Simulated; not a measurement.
# Br3PbCs, r2SCAN: a self-consistent calculation at fixed positions

Program: an electronic-structure code (development build), plane waves with its own PAW datasets. The cell is strained, with displaced atoms. It was generated, and needn't be a real material.

## Input

Lengths are in Å, energies in eV and positions fractional. Keys for the starting density, mixing and convergence are left out.

```yaml
crystal:
  lattice:
    - [5.791663, -0.001256, -0.088596]
    - [-0.001256, 5.986095, -0.152473]
    - [-0.088596, -0.152473, 5.928043]
  atoms:
    - { symbol: Br, position: [0.021699, 0.526892, 0.5299] }
    - { symbol: Br, position: [0.445453, 0.957146, 0.524385] }
    - { symbol: Br, position: [0.517753, 0.5263, 0.998654] }
    - { symbol: Pb, position: [0.536608, 0.564323, 0.521459] }
    - { symbol: Cs, position: [0.020903, 0.019906, 0.020377] }
kpoints:
  mp_grid: { grid: [3, 3, 3], shift: [0.5, 0.5, 0.0] }
magnetization:
  spin_polarized: false
scf:
  occupations: { method: fermi_dirac }
  lower_state_search: "off"
hamiltonian:
  pseudopotentials: { kind: paw }
  xc: r2scan
basis:
  ecutwfc: 500
```

## Result

- Free energy: -25991.8679 eV per cell, -5198.3736 eV per atom (its zero depends on the PAW datasets)
- Energy extrapolated to zero smearing: -25991.8679 eV per cell
- Valence electrons: 44
- k-points at the start of the run: 14
- Spin: not polarised

Electrons near each atom are the smooth valence density's integral over a sphere (radii in Å: Br 1.40, Pb 1.40, Cs 1.40). The spheres may overlap, only waves up to 11 Å⁻¹ are summed, and the values aren't ionic charges.

| Atom | Electrons |
|---|---|
| Br 1 | 6.13 |
| Br 2 | 6.23 |
| Br 3 | 6.10 |
| Pb 4 | 12.03 |
| Cs 5 | 6.66 |

Long-wave Fourier components of the smooth valence density, as its integral over the cell times exp(-iG·r), in electrons:

| h k l | d, Å | Re | Im |
|---|---|---|---|
| 0 1 0 | 5.980 | -10.0 | 7.09 |
| 0 0 1 | 5.920 | -10.5 | 2.69 |
| 1 0 0 | 5.790 | -10.1 | -0.28 |
| 0 1 -1 | 4.319 | 10.4 | -3.59 |
| 1 0 -1 | 4.203 | 9.46 | 1.50 |
| 1 -1 0 | 4.163 | 9.80 | 1.34 |
| 1 1 0 | 4.156 | 8.86 | -9.38 |
| 0 1 1 | 4.104 | 8.23 | -7.42 |
| 1 0 1 | 4.078 | 9.22 | -1.93 |
| 1 1 -1 | 3.497 | 6.20 | 4.66 |
| 1 -1 1 | 3.428 | 6.08 | -1.43 |
| 1 -1 -1 | 3.383 | 6.15 | -0.31 |
| 1 1 1 | 3.314 | 6.73 | 3.31 |
| 0 2 0 | 2.990 | 15.9 | -6.36 |

This state isn't known to be the ground state.
